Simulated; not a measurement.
# YbO4H3, a composed functional: a self-consistent calculation at fixed positions

Program: an electronic-structure code (development build), plane waves with its own PAW datasets. The system is an isolated atom, molecule or cluster in a periodic box.

## Input

Lengths are in Å, energies in eV and positions fractional. Keys for the starting density, mixing and convergence are left out.

```yaml
crystal:
  lattice:
    - [15.647565, 0.0, 0.0]
    - [0.0, 15.837775, 0.0]
    - [0.0, 0.0, 15.258766]
  atoms:
    - { symbol: Yb, position: [0.542553088, 0.524356182, 0.517869301], spin: 1 }
    - { symbol: O, position: [0.39379738, 0.483273845, 0.529869742] }
    - { symbol: H, position: [0.363626603, 0.523042231, 0.572568178] }
    - { symbol: O, position: [0.572947971, 0.589764062, 0.377113666] }
    - { symbol: H, position: [0.551278924, 0.640740517, 0.372891949] }
    - { symbol: O, position: [0.636373397, 0.39267639, 0.534878098] }
    - { symbol: H, position: [0.617366265, 0.359259483, 0.586549811] }
    - { symbol: O, position: [0.574631367, 0.605551547, 0.627108051] }
kpoints:
  mp_grid: { grid: [1, 1, 1], shift: [0.0, 0.0, 0.0] }
magnetization:
  spin_polarized: true
scf:
  occupations: { method: methfessel_paxton, width: 0.0848 }
hamiltonian:
  pseudopotentials: { kind: paw }
  xc: { exchange: { slater: 0.49, rpbe: 0.51 }, correlation: lda }
basis:
  ecutwfc: 420
```

## Result

- Free energy: -16036.9216 eV per cell, -2004.6152 eV per atom (its zero depends on the PAW datasets)
- Energy extrapolated to zero smearing: -16036.9184 eV per cell
- Valence electrons: 51
- k-points at the start of the run: 1
- Spin: collinear
- Total spin moment of the cell: about 3.0 μB

Electrons near each atom are the smooth valence density's integral over a sphere (radii in Å: Yb 1.40, O 0.95, H 0.66). The spheres may overlap, only waves up to 11 Å⁻¹ are summed, and the values aren't ionic charges. The spin moments are the program's own, from other spheres that don't overlap.

| Atom | Electrons | Spin moment, μB |
|---|---|---|
| Yb 1 | 21.85 | 0.65 |
| O 2 | 5.62 | 0.14 |
| H 3 | 0.92 | 0.00 |
| O 4 | 5.77 | 0.10 |
| H 5 | 1.32 | 0.00 |
| O 6 | 5.61 | 0.16 |
| H 7 | 0.98 | 0.00 |
| O 8 | 5.30 | 1.01 |

Long-wave Fourier components of the smooth valence density, as its integral over the cell times exp(-iG·r), in electrons:

| h k l | d, Å | Re | Im |
|---|---|---|---|
| 0 1 0 | 15.838 | -45.7 | 6.17 |
| 1 0 0 | 15.648 | -44.0 | 12.7 |
| 0 0 1 | 15.259 | -45.7 | 5.28 |
| 1 1 0 | 11.131 | 38.5 | -16.9 |
| 1 -1 0 | 11.131 | 41.0 | -3.32 |
| 0 1 1 | 10.989 | 42.2 | -8.60 |
| 0 1 -1 | 10.989 | 40.5 | 0.72 |
| 1 0 1 | 10.924 | 38.6 | -14.9 |
| 1 0 -1 | 10.924 | 40.3 | -6.45 |
| 1 1 1 | 8.993 | -35.6 | 17.7 |
| 1 1 -1 | 8.993 | -35.6 | 8.94 |
| 1 -1 1 | 8.993 | -35.4 | 6.92 |
| 1 -1 -1 | 8.993 | -37.4 | 0.62 |
| 0 2 0 | 7.919 | 32.5 | -10.9 |

This state isn't known to be the ground state.
